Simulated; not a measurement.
# Ge2As2S8Li4, PBE: a self-consistent calculation at fixed positions

Program: an electronic-structure code (development build), plane waves with its own PAW datasets. The cell is a known structure type with other elements put in, then strained and with its atoms displaced. It was generated, and needn't be a real material.

## Input

Lengths are in Å, energies in eV and positions fractional. Keys for the starting density, mixing and convergence are left out.

```yaml
crystal:
  lattice:
    - [6.461323, -0.023799, 0.005862]
    - [-0.024994, 6.773046, 0.037846]
    - [-0.092097, 0.045778, 8.007029]
  atoms:
    - { symbol: Ge, position: [0.815163, 0.312243, 0.002327] }
    - { symbol: Ge, position: [0.292088, 0.675818, 0.520597] }
    - { symbol: As, position: [0.321784, 0.201283, 0.736662] }
    - { symbol: As, position: [0.847308, 0.802974, 0.286351] }
    - { symbol: S, position: [0.150289, 0.335607, 0.019827] }
    - { symbol: S, position: [0.670362, 0.677088, 0.50331] }
    - { symbol: S, position: [0.651058, 0.166065, 0.773275] }
    - { symbol: S, position: [0.185306, 0.817697, 0.282002] }
    - { symbol: S, position: [0.691815, 0.670184, 0.024679] }
    - { symbol: S, position: [0.17674, 0.324225, 0.527234] }
    - { symbol: S, position: [0.681905, 0.150484, 0.237981] }
    - { symbol: S, position: [0.179977, 0.84759, 0.769289] }
    - { symbol: Li, position: [0.297405, 0.176207, 0.286361] }
    - { symbol: Li, position: [0.780486, 0.843291, 0.759615] }
    - { symbol: Li, position: [0.317966, 0.657403, 0.00552] }
    - { symbol: Li, position: [0.820551, 0.345037, 0.470411] }
kpoints:
  mp_grid: { grid: [3, 3, 3], shift: [0.5, 0.5, 0.5] }
magnetization:
  spin_polarized: false
scf:
  occupations: { method: fermi_dirac }
  lower_state_search: "off"
hamiltonian:
  pseudopotentials: { kind: paw }
  xc: pbe
basis:
  ecutwfc: 420
```

## Result

- Free energy: -26343.9068 eV per cell, -1646.4942 eV per atom (its zero depends on the PAW datasets)
- Energy extrapolated to zero smearing: -26343.8183 eV per cell
- Valence electrons: 118
- k-points at the start of the run: 14
- Spin: not polarised

Electrons near each atom are the smooth valence density's integral over a sphere (radii in Å: Ge 1.40, As 1.40, S 1.32, Li 1.40). The spheres may overlap, only waves up to 11 Å⁻¹ are summed, and the values aren't ionic charges.

| Atom | Electrons |
|---|---|
| Ge 1 | 13.02 |
| Ge 2 | 12.93 |
| As 3 | 14.31 |
| As 4 | 14.09 |
| S 5 | 5.38 |
| S 6 | 5.41 |
| S 7 | 5.48 |
| S 8 | 5.51 |
| S 9 | 5.25 |
| S 10 | 5.57 |
| S 11 | 5.29 |
| S 12 | 5.26 |
| Li 13 | 2.77 |
| Li 14 | 2.80 |
| Li 15 | 2.78 |
| Li 16 | 2.75 |

Long-wave Fourier components of the smooth valence density, as its integral over the cell times exp(-iG·r), in electrons:

| h k l | d, Å | Re | Im |
|---|---|---|---|
| 0 0 1 | 8.007 | -3.76 | 0.87 |
| 0 1 0 | 6.773 | -1.33 | -0.21 |
| 1 0 0 | 6.461 | 3.43 | -1.63 |
| 0 1 1 | 5.200 | 18.5 | -19.7 |
| 0 1 -1 | 5.142 | -19.7 | -20.4 |
| 1 0 -1 | 5.054 | -14.8 | 31.2 |
| 1 0 1 | 5.002 | 25.5 | 6.65 |
| 1 -1 0 | 4.692 | 0.21 | -2.45 |
| 1 1 0 | 4.658 | -1.90 | 4.97 |
| 1 -1 -1 | 4.076 | -10.1 | -1.04 |
| 1 1 1 | 4.027 | 5.47 | -12.9 |
| 1 1 -1 | 4.026 | -4.39 | -5.90 |
| 1 -1 1 | 4.021 | -3.64 | -5.38 |
| 0 0 2 | 4.003 | -0.14 | 1.23 |

This state isn't known to be the ground state.
